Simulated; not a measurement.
# Pd10Ce2, a composed functional: a self-consistent calculation at fixed positions

Program: an electronic-structure code (development build), plane waves with its own PAW datasets. The cell is strained, with displaced atoms. It was generated, and needn't be a real material.

## Input

Lengths are in Å, energies in eV and positions fractional. Keys for the starting density, mixing and convergence are left out.

```yaml
crystal:
  lattice:
    - [2.664321, 4.322803, 0.077017]
    - [-2.806916, 4.40513, 0.202532]
    - [-0.195151, 0.250943, 8.615601]
  atoms:
    - { symbol: Pd, position: [0.346452, 0.325683, 0.001233] }
    - { symbol: Pd, position: [0.351866, 0.332374, 0.497676] }
    - { symbol: Pd, position: [0.665241, 0.654074, 0.008748] }
    - { symbol: Pd, position: [0.638965, 0.679509, 0.500245] }
    - { symbol: Ce, position: [0.990893, 0.997745, 0.005613] }
    - { symbol: Ce, position: [0.983966, 0.988449, 0.498664] }
    - { symbol: Pd, position: [0.466609, 0.511042, 0.244366] }
    - { symbol: Pd, position: [0.4944, 0.500211, 0.742006] }
    - { symbol: Pd, position: [0.508579, 0.981139, 0.245135] }
    - { symbol: Pd, position: [0.529542, 0.955755, 0.735241] }
    - { symbol: Pd, position: [0.999807, 0.504544, 0.244776] }
    - { symbol: Pd, position: [0.013909, 0.492676, 0.753377] }
kpoints:
  mp_grid: { grid: [4, 4, 2], shift: [0.5, 0.5, 0.5] }
magnetization:
  spin_polarized: false
scf:
  occupations: { method: fermi_dirac }
  lower_state_search: "off"
hamiltonian:
  pseudopotentials: { kind: paw }
  xc: { exchange: slater, correlation: lda }
basis:
  ecutwfc: 420
```

## Result

- Free energy: -81245.5655 eV per cell, -6770.4638 eV per atom (its zero depends on the PAW datasets)
- Energy extrapolated to zero smearing: -81245.2614 eV per cell
- Valence electrons: 204
- k-points at the start of the run: 16
- Spin: not polarised

Electrons near each atom are the smooth valence density's integral over a sphere (radii in Å: Pd 1.40, Ce 1.40). The spheres may overlap, only waves up to 11 Å⁻¹ are summed, and the values aren't ionic charges.

| Atom | Electrons |
|---|---|
| Pd 1 | 17.54 |
| Pd 2 | 17.55 |
| Pd 3 | 17.57 |
| Pd 4 | 17.62 |
| Ce 5 | 9.28 |
| Ce 6 | 9.29 |
| Pd 7 | 17.74 |
| Pd 8 | 17.68 |
| Pd 9 | 17.54 |
| Pd 10 | 17.54 |
| Pd 11 | 17.57 |
| Pd 12 | 17.51 |

Long-wave Fourier components of the smooth valence density, as its integral over the cell times exp(-iG·r), in electrons:

| h k l | d, Å | Re | Im |
|---|---|---|---|
| 0 0 1 | 8.597 | -0.41 | -1.81 |
| 0 1 0 | 4.692 | -44.0 | 6.87 |
| 1 0 0 | 4.570 | -48.1 | -0.07 |
| 1 1 0 | 4.357 | -39.5 | 2.81 |
| 0 0 2 | 4.298 | -13.9 | -8.17 |
| 0 1 1 | 4.246 | -2.65 | -2.40 |
| 1 0 -1 | 4.044 | 6.73 | 0.22 |
| 1 0 1 | 4.026 | 1.53 | 0.63 |
| 0 1 -1 | 4.002 | -2.94 | -1.85 |
| 1 1 1 | 3.984 | 0.25 | -0.57 |
| 1 1 -1 | 3.795 | -2.27 | -1.26 |
| 0 1 2 | 3.287 | 13.9 | -5.62 |
| 1 1 2 | 3.156 | 11.7 | 1.45 |
| 1 0 -2 | 3.139 | 3.62 | -3.09 |

This state isn't known to be the ground state.
